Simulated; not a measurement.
# TlCs2F6Bi, PBE: a self-consistent calculation at fixed positions

Program: an electronic-structure code (development build), plane waves with its own PAW datasets. The cell matches entry 1525834 of the Crystallography Open Database, at 0.984 times its volume per atom.

## Input

Lengths are in Å, energies in eV and positions fractional. Keys for the starting density, mixing and convergence are left out.

```yaml
crystal:
  lattice:
    - [0.0, 4.837643, 4.837643]
    - [4.837643, 0.0, 4.837643]
    - [4.837643, 4.837643, 0.0]
  atoms:
    - { symbol: Tl, position: [0.5, 0.5, 0.5] }
    - { symbol: Cs, position: [0.25, 0.25, 0.25] }
    - { symbol: Cs, position: [0.75, 0.75, 0.75] }
    - { symbol: F, position: [0.77, 0.23, 0.23] }
    - { symbol: F, position: [0.23, 0.77, 0.23] }
    - { symbol: F, position: [0.23, 0.77, 0.77] }
    - { symbol: F, position: [0.77, 0.23, 0.77] }
    - { symbol: F, position: [0.23, 0.23, 0.77] }
    - { symbol: F, position: [0.77, 0.77, 0.23] }
    - { symbol: Bi, position: [0.0, 0.0, 0.0] }
kpoints:
  mp_grid: { grid: [3, 3, 3], shift: [0.0, 0.0, 0.0] }
magnetization:
  spin_polarized: false
scf:
  occupations: { method: gaussian, width: 0.0258 }
  lower_state_search: "off"
hamiltonian:
  pseudopotentials: { kind: paw }
  xc: pbe
basis:
  ecutwfc: 420
```

## Result

- Free energy: -40040.0092 eV per cell, -4004.0009 eV per atom (its zero depends on the PAW datasets)
- Energy extrapolated to zero smearing: -40040.0092 eV per cell
- Valence electrons: 88
- k-points at the start of the run: 4
- Spin: not polarised

Electrons near each atom are the smooth valence density's integral over a sphere (radii in Å: Tl 1.40, Cs 1.40, F 0.96, Bi 1.40). The spheres may overlap, only waves up to 11 Å⁻¹ are summed, and the values aren't ionic charges.

| Atom | Electrons |
|---|---|
| Tl 1 | 11.18 |
| Cs 2 | 6.68 |
| Cs 3 | 6.68 |
| F 4 | 6.68 |
| F 5 | 6.68 |
| F 6 | 6.68 |
| F 7 | 6.68 |
| F 8 | 6.68 |
| F 9 | 6.68 |
| Bi 10 | 12.73 |

Long-wave Fourier components of the smooth valence density, as its integral over the cell times exp(-iG·r), in electrons:

| h k l | d, Å | Re | Im |
|---|---|---|---|
| 0 0 1 | 5.586 | 6.33 | 0.00 |
| 0 1 0 | 5.586 | 6.33 | 0.00 |
| 1 0 0 | 5.586 | 6.33 | 0.00 |
| 1 1 1 | 5.586 | 6.33 | 0.00 |
| 0 1 1 | 4.838 | 23.2 | 0.00 |
| 1 0 1 | 4.838 | 23.2 | 0.00 |
| 1 1 0 | 4.838 | 23.2 | 0.00 |
| 0 1 -1 | 3.421 | 13.2 | 0.00 |
| 1 0 -1 | 3.421 | 13.2 | 0.00 |
| 1 1 2 | 3.421 | 13.2 | 0.00 |
| 1 2 1 | 3.421 | 13.2 | 0.00 |
| 1 -1 0 | 3.421 | 13.2 | 0.00 |
| 2 1 1 | 3.421 | 13.2 | 0.00 |
| 0 1 2 | 2.917 | -0.40 | 0.00 |

This state isn't known to be the ground state.
